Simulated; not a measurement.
# Ti4O6, PBE: a self-consistent calculation at fixed positions

Program: an electronic-structure code (development build), plane waves with its own PAW datasets. The cell is strained, with displaced atoms. It was generated, and needn't be a real material.

## Input

Lengths are in Å, energies in eV and positions fractional. Keys for the starting density, mixing and convergence are left out.

```yaml
crystal:
  lattice:
    - [5.29984577, 0.03085724, 0.00272523]
    - [2.92550966, 4.6901315, -0.05272427]
    - [2.91094851, 1.61881749, 4.18379677]
  atoms:
    - { symbol: Ti, position: [0.09711914, 0.10050654, 0.09826024] }
    - { symbol: Ti, position: [0.39215749, 0.36891744, 0.43250974] }
    - { symbol: Ti, position: [0.90000144, 0.89218645, 0.91976082] }
    - { symbol: Ti, position: [0.61145115, 0.58003698, 0.60792333] }
    - { symbol: O, position: [0.7075876, 0.79179175, 0.25392957] }
    - { symbol: O, position: [0.25295387, 0.69575831, 0.78672296] }
    - { symbol: O, position: [0.81114689, 0.24823489, 0.68997975] }
    - { symbol: O, position: [0.3114262, 0.20009989, 0.75130984] }
    - { symbol: O, position: [0.75299165, 0.32368436, 0.20219862] }
    - { symbol: O, position: [0.19898404, 0.74220594, 0.30229735] }
kpoints:
  mp_grid: { grid: [4, 4, 4], shift: [0.0, 0.0, 0.0] }
magnetization:
  spin_polarized: false
scf:
  occupations: { method: gaussian, width: 0.1144 }
  lower_state_search: "off"
hamiltonian:
  pseudopotentials: { kind: paw }
  xc: pbe
basis:
  ecutwfc: 420
```

## Result

- Free energy: -13385.5655 eV per cell, -1338.5566 eV per atom (its zero depends on the PAW datasets)
- Energy extrapolated to zero smearing: -13385.5634 eV per cell
- Valence electrons: 84
- k-points at the start of the run: 36
- Spin: not polarised

Electrons near each atom are the smooth valence density's integral over a sphere (radii in Å: Ti 1.40, O 0.95). The spheres may overlap, only waves up to 11 Å⁻¹ are summed, and the values aren't ionic charges.

| Atom | Electrons |
|---|---|
| Ti 1 | 15.25 |
| Ti 2 | 15.70 |
| Ti 3 | 15.55 |
| Ti 4 | 15.71 |
| O 5 | 6.52 |
| O 6 | 6.37 |
| O 7 | 6.31 |
| O 8 | 6.80 |
| O 9 | 6.28 |
| O 10 | 6.09 |

Long-wave Fourier components of the smooth valence density, as its integral over the cell times exp(-iG·r), in electrons:

| h k l | d, Å | Re | Im |
|---|---|---|---|
| 1 1 1 | 4.484 | -0.35 | 0.33 |
| 0 1 0 | 4.383 | -1.06 | -1.61 |
| 0 0 1 | 4.201 | -0.94 | 1.02 |
| 1 0 0 | 4.173 | 1.07 | 0.35 |
| 0 1 1 | 3.752 | 21.2 | 0.86 |
| 1 1 0 | 3.721 | 17.4 | 0.28 |
| 1 0 1 | 3.712 | 21.1 | -1.52 |
| 1 2 1 | 2.763 | -29.2 | -0.58 |
| 1 1 2 | 2.667 | -27.8 | 1.00 |
| 2 1 1 | 2.642 | -28.7 | 0.47 |
| 0 1 -1 | 2.614 | 16.7 | 3.77 |
| 1 -1 0 | 2.611 | 17.8 | -2.86 |
| 1 0 -1 | 2.535 | 16.4 | 2.70 |
| 1 2 2 | 2.330 | 1.80 | 0.94 |

This state isn't known to be the ground state.
